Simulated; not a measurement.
# K3Zn2As4, a composed functional: a self-consistent calculation at fixed positions

Program: an electronic-structure code (development build), plane waves with its own PAW datasets. The cell is a known structure type with other elements put in, at an estimated volume, with no exact symmetry. It was generated, and needn't be a real material.

## Input

Lengths are in Å, energies in eV and positions fractional. Keys for the starting density, mixing and convergence are left out.

```yaml
crystal:
  lattice:
    - [0.02007029, 4.61614804, -0.01160352]
    - [8.66628928, -2.27032708, 0.01854351]
    - [2.90346345, 0.02981733, -6.85865224]
  atoms:
    - { symbol: K, position: [0.149545, 0.280712, 0.418443] }
    - { symbol: K, position: [0.860033, 0.717767, 0.571266] }
    - { symbol: K, position: [0.01313, 0.994118, 0.00432] }
    - { symbol: Zn, position: [0.331622, 0.656173, 0.961119] }
    - { symbol: Zn, position: [0.669719, 0.328261, 0.040436] }
    - { symbol: As, position: [0.219334, 0.420077, 0.833833] }
    - { symbol: As, position: [0.815978, 0.588069, 0.149106] }
    - { symbol: As, position: [0.501398, 0.971578, 0.676255] }
    - { symbol: As, position: [0.505536, 0.019033, 0.320324] }
kpoints:
  mp_grid: { grid: [4, 3, 3], shift: [0.0, 0.0, 0.0] }
magnetization:
  spin_polarized: false
scf:
  occupations: { method: fermi_dirac }
  lower_state_search: "off"
hamiltonian:
  pseudopotentials: { kind: paw }
  xc: { exchange: r2scan, correlation: pbe }
basis:
  ecutwfc: 500
```

## Result

- Free energy: -30736.4579 eV per cell, -3415.1620 eV per atom (its zero depends on the PAW datasets)
- Energy extrapolated to zero smearing: -30736.3348 eV per cell
- Valence electrons: 111
- k-points at the start of the run: 19
- Spin: not polarised

Electrons near each atom are the smooth valence density's integral over a sphere (radii in Å: K 1.40, Zn 1.40, As 1.40). The spheres may overlap, only waves up to 11 Å⁻¹ are summed, and the values aren't ionic charges.

| Atom | Electrons |
|---|---|
| K 1 | 7.83 |
| K 2 | 7.83 |
| K 3 | 7.84 |
| Zn 4 | 11.09 |
| Zn 5 | 11.02 |
| As 6 | 13.92 |
| As 7 | 13.95 |
| As 8 | 13.88 |
| As 9 | 13.91 |

Long-wave Fourier components of the smooth valence density, as its integral over the cell times exp(-iG·r), in electrons:

| h k l | d, Å | Re | Im |
|---|---|---|---|
| 0 1 0 | 7.995 | -3.27 | 1.16 |
| 0 0 1 | 6.863 | 18.4 | -0.08 |
| 0 1 1 | 6.635 | -29.1 | -1.44 |
| 1 0 0 | 4.442 | -12.3 | -1.02 |
| 1 -1 0 | 4.428 | -13.6 | 0.21 |
| 0 1 -1 | 4.426 | -20.3 | 1.50 |
| 0 2 1 | 4.245 | -13.0 | -0.78 |
| 0 2 0 | 3.997 | 19.7 | 0.19 |
| 1 0 1 | 3.937 | 23.1 | -2.07 |
| 1 -1 -1 | 3.908 | 24.4 | -3.41 |
| 0 1 2 | 3.720 | 5.15 | 0.77 |
| 1 -1 1 | 3.558 | -18.1 | 0.12 |
| 1 0 -1 | 3.551 | -13.3 | 1.80 |
| 1 1 1 | 3.507 | 21.0 | 2.36 |

This state isn't known to be the ground state.
